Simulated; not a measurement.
# In2Bi2Se4, a composed functional: a self-consistent calculation at fixed positions

Program: an electronic-structure code (development build), plane waves with its own PAW datasets. The cell is disordered. It was generated, and needn't be a real material.

## Input

Lengths are in Å, energies in eV and positions fractional. Keys for the starting density, mixing and convergence are left out.

```yaml
crystal:
  lattice:
    - [6.623353, 1.279431, 0.16508]
    - [0.511978, 6.422329, 0.163237]
    - [1.480846, 0.492016, 5.218774]
  atoms:
    - { symbol: In, position: [0.94455, 0.368958, 0.239356] }
    - { symbol: In, position: [0.707307, 0.594743, 0.818837] }
    - { symbol: Bi, position: [0.49179, 0.808836, 0.362428] }
    - { symbol: Bi, position: [0.971076, 0.839911, 0.334711] }
    - { symbol: Se, position: [0.275889, 0.034806, 0.893402] }
    - { symbol: Se, position: [0.361893, 0.369872, 0.335559] }
    - { symbol: Se, position: [0.139967, 0.663724, 0.799897] }
    - { symbol: Se, position: [0.662868, 0.172386, 0.704194] }
kpoints:
  mp_grid: { grid: [3, 3, 4], shift: [0.0, 0.0, 0.5] }
magnetization:
  spin_polarized: false
scf:
  occupations: { method: fermi_dirac, width: 0.0819 }
  lower_state_search: "off"
hamiltonian:
  pseudopotentials: { kind: paw }
  xc: { exchange: slater, correlation: pbe }
basis:
  ecutwfc: 420
```

## Result

- Free energy: -56157.9106 eV per cell, -7019.7388 eV per atom (its zero depends on the PAW datasets)
- Energy extrapolated to zero smearing: -56157.8521 eV per cell
- Valence electrons: 120
- k-points at the start of the run: 18
- Spin: not polarised

Electrons near each atom are the smooth valence density's integral over a sphere (radii in Å: In 1.40, Bi 1.40, Se 1.40). The spheres may overlap, only waves up to 11 Å⁻¹ are summed, and the values aren't ionic charges.

| Atom | Electrons |
|---|---|
| In 1 | 11.32 |
| In 2 | 11.33 |
| Bi 3 | 12.66 |
| Bi 4 | 12.70 |
| Se 5 | 14.70 |
| Se 6 | 14.65 |
| Se 7 | 14.77 |
| Se 8 | 14.70 |

Long-wave Fourier components of the smooth valence density, as its integral over the cell times exp(-iG·r), in electrons:

| h k l | d, Å | Re | Im |
|---|---|---|---|
| 1 0 0 | 6.234 | -2.67 | -7.86 |
| 0 1 0 | 6.199 | -2.05 | 6.27 |
| 0 0 1 | 5.174 | -4.30 | 3.23 |
| 1 1 0 | 5.041 | -1.78 | 6.07 |
| 1 0 1 | 4.689 | 2.70 | -13.1 |
| 1 1 1 | 4.247 | -8.50 | -9.45 |
| 0 1 1 | 4.092 | -1.14 | 6.85 |
| 1 -1 0 | 3.948 | -10.1 | -14.4 |
| 0 1 -1 | 3.863 | 4.56 | -5.97 |
| 1 0 -1 | 3.521 | 12.4 | -3.04 |
| 1 -1 1 | 3.380 | 14.8 | -34.5 |
| 1 1 -1 | 3.195 | -1.11 | -23.4 |
| 2 1 1 | 3.121 | -11.7 | -11.1 |
| 2 0 0 | 3.117 | -4.57 | -1.51 |

This state isn't known to be the ground state.
